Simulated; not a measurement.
# Ga3Ti, r2SCAN: a self-consistent calculation at fixed positions

Program: an electronic-structure code (development build), plane waves with its own PAW datasets. The cell is disordered. It was generated, and needn't be a real material.

## Input

Lengths are in Å, energies in eV and positions fractional. Keys for the starting density, mixing and convergence are left out.

```yaml
crystal:
  lattice:
    - [4.023125, 0.187579, 0.219764]
    - [-0.281996, 4.629156, -0.806204]
    - [0.187123, 0.263548, 3.491806]
  atoms:
    - { symbol: Ga, position: [0.646853, 0.068651, 0.711304] }
    - { symbol: Ga, position: [0.246954, 0.190995, 0.279432] }
    - { symbol: Ga, position: [0.607632, 0.603163, 0.168211] }
    - { symbol: Ti, position: [0.135787, 0.69741, 0.718975] }
kpoints:
  mp_grid: { grid: [5, 4, 5], shift: [0.0, 0.5, 0.0] }
magnetization:
  spin_polarized: false
scf:
  occupations: { method: gaussian, width: 0.0402 }
  lower_state_search: "off"
hamiltonian:
  pseudopotentials: { kind: paw }
  xc: r2scan
basis:
  ecutwfc: 500
```

## Result

- Free energy: -13875.1114 eV per cell, -3468.7779 eV per atom (its zero depends on the PAW datasets)
- Energy extrapolated to zero smearing: -13875.1106 eV per cell
- Valence electrons: 51
- k-points at the start of the run: 50
- Spin: not polarised

Electrons near each atom are the smooth valence density's integral over a sphere (radii in Å: Ga 1.40, Ti 1.40). The spheres may overlap, only waves up to 11 Å⁻¹ are summed, and the values aren't ionic charges.

| Atom | Electrons |
|---|---|
| Ga 1 | 12.22 |
| Ga 2 | 12.27 |
| Ga 3 | 12.27 |
| Ti 4 | 10.89 |

Long-wave Fourier components of the smooth valence density, as its integral over the cell times exp(-iG·r), in electrons:

| h k l | d, Å | Re | Im |
|---|---|---|---|
| 0 1 0 | 4.683 | 2.11 | 0.87 |
| 1 0 0 | 4.008 | -8.39 | -2.24 |
| 0 0 1 | 3.468 | -0.91 | -0.76 |
| 1 -1 0 | 3.064 | 2.92 | -1.92 |
| 1 1 0 | 3.027 | -4.52 | 2.90 |
| 0 1 -1 | 2.928 | 0.85 | -4.92 |
| 1 0 1 | 2.777 | -8.50 | 8.69 |
| 0 1 1 | 2.665 | -11.2 | 12.0 |
| 1 0 -1 | 2.492 | 2.66 | -1.13 |
| 1 -1 1 | 2.486 | 1.03 | -27.2 |
| 0 2 0 | 2.342 | -3.13 | -22.2 |
| 1 1 1 | 2.303 | -19.3 | 0.62 |
| 1 1 -1 | 2.259 | 23.1 | -12.2 |
| 1 -1 -1 | 2.145 | 8.82 | 23.8 |

This state isn't known to be the ground state.
